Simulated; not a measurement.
# Si4Ir4Ho2, PBE +U: a self-consistent calculation at fixed positions

Program: an electronic-structure code (development build), plane waves with its own PAW datasets. The cell matches entry 1539465 of the Crystallography Open Database, at 1.027 times its volume per atom.

## Input

Lengths are in Å, energies in eV and positions fractional. Keys for the starting density, mixing and convergence are left out.

```yaml
crystal:
  lattice:
    - [0.0, 0.0, 9.7935896]
    - [4.07805596, 0.0, 0.0]
    - [0.0, 4.07805596, 0.0]
  atoms:
    - { symbol: Si, position: [0.375, 0.0, 0.0], spin: 0.0 }
    - { symbol: Si, position: [0.875, 0.5, 0.5], spin: 0.0 }
    - { symbol: Si, position: [0.125, 0.5, 0.5], spin: 0.0 }
    - { symbol: Si, position: [0.625, 0.0, 0.0], spin: 0.0 }
    - { symbol: Ir, position: [0.25, 0.0, 0.5], spin: 1.0 }
    - { symbol: Ir, position: [0.75, 0.5, 0.0], spin: -1.0 }
    - { symbol: Ir, position: [0.25, 0.5, 0.0], spin: 1.0 }
    - { symbol: Ir, position: [0.75, 0.0, 0.5], spin: -1.0 }
    - { symbol: Ho, position: [0.0, 0.0, 0.0], spin: 4.0 }
    - { symbol: Ho, position: [0.5, 0.5, 0.5], spin: -4.0 }
kpoints:
  mp_grid: { grid: [2, 5, 5], shift: [0.5, 0.5, 0.5] }
magnetization:
  spin_polarized: true
scf:
  occupations: { method: fermi_dirac }
hamiltonian:
  pseudopotentials: { kind: paw }
  xc: pbe
  hubbard:
    projectors: all-electron-ortho-atomic
    sites: [{ species: Ho, l: f, u_eff: 3.13 }]
basis:
  ecutwfc: 420
```

## Result

- Free energy: -72932.5727 eV per cell, -7293.2573 eV per atom (its zero depends on the PAW datasets)
- Energy extrapolated to zero smearing: -72932.4981 eV per cell
- Valence electrons: 126
- k-points at the start of the run: 25 (the crystal's symmetry wasn't imposed)
- Spin: collinear
- Total spin moment of the cell: about 0.0 μB

Electrons near each atom are the smooth valence density's integral over a sphere (radii in Å: Si 1.40, Ir 1.40, Ho 1.40). The spheres may overlap, only waves up to 11 Å⁻¹ are summed, and the values aren't ionic charges. The spin moments are the program's own, from other spheres that don't overlap.

| Atom | Electrons | Spin moment, μB |
|---|---|---|
| Si 1 | 4.14 | 0.00 |
| Si 2 | 4.14 | 0.00 |
| Si 3 | 4.14 | 0.00 |
| Si 4 | 4.14 | 0.00 |
| Ir 5 | 16.34 | 0.00 |
| Ir 6 | 16.34 | 0.00 |
| Ir 7 | 16.34 | 0.00 |
| Ir 8 | 16.34 | 0.00 |
| Ho 9 | 18.84 | 3.83 |
| Ho 10 | 18.84 | -3.83 |

Long-wave Fourier components of the smooth valence density, as its integral over the cell times exp(-iG·r), in electrons:

| h k l | d, Å | Re | Im |
|---|---|---|---|
| 2 0 0 | 4.897 | -20.5 | 0.00 |
| 1 0 1 | 3.765 | 25.8 | 0.00 |
| 1 0 -1 | 3.765 | 25.8 | 0.00 |
| 1 1 0 | 3.765 | 25.8 | 0.00 |
| 1 -1 0 | 3.765 | 25.8 | 0.00 |
| 0 1 1 | 2.884 | -8.42 | 0.00 |
| 0 1 -1 | 2.884 | -8.42 | 0.00 |
| 3 0 1 | 2.549 | 25.4 | 0.00 |
| 3 0 -1 | 2.549 | 25.4 | 0.00 |
| 3 1 0 | 2.549 | 25.4 | 0.00 |
| 3 -1 0 | 2.549 | 25.4 | 0.00 |
| 2 1 1 | 2.485 | 55.1 | 0.00 |
| 2 1 -1 | 2.485 | 55.1 | 0.00 |
| 2 -1 1 | 2.485 | 55.1 | 0.00 |

This state isn't known to be the ground state. An open f shell has many self-consistent states, and a run often ends in a higher one.
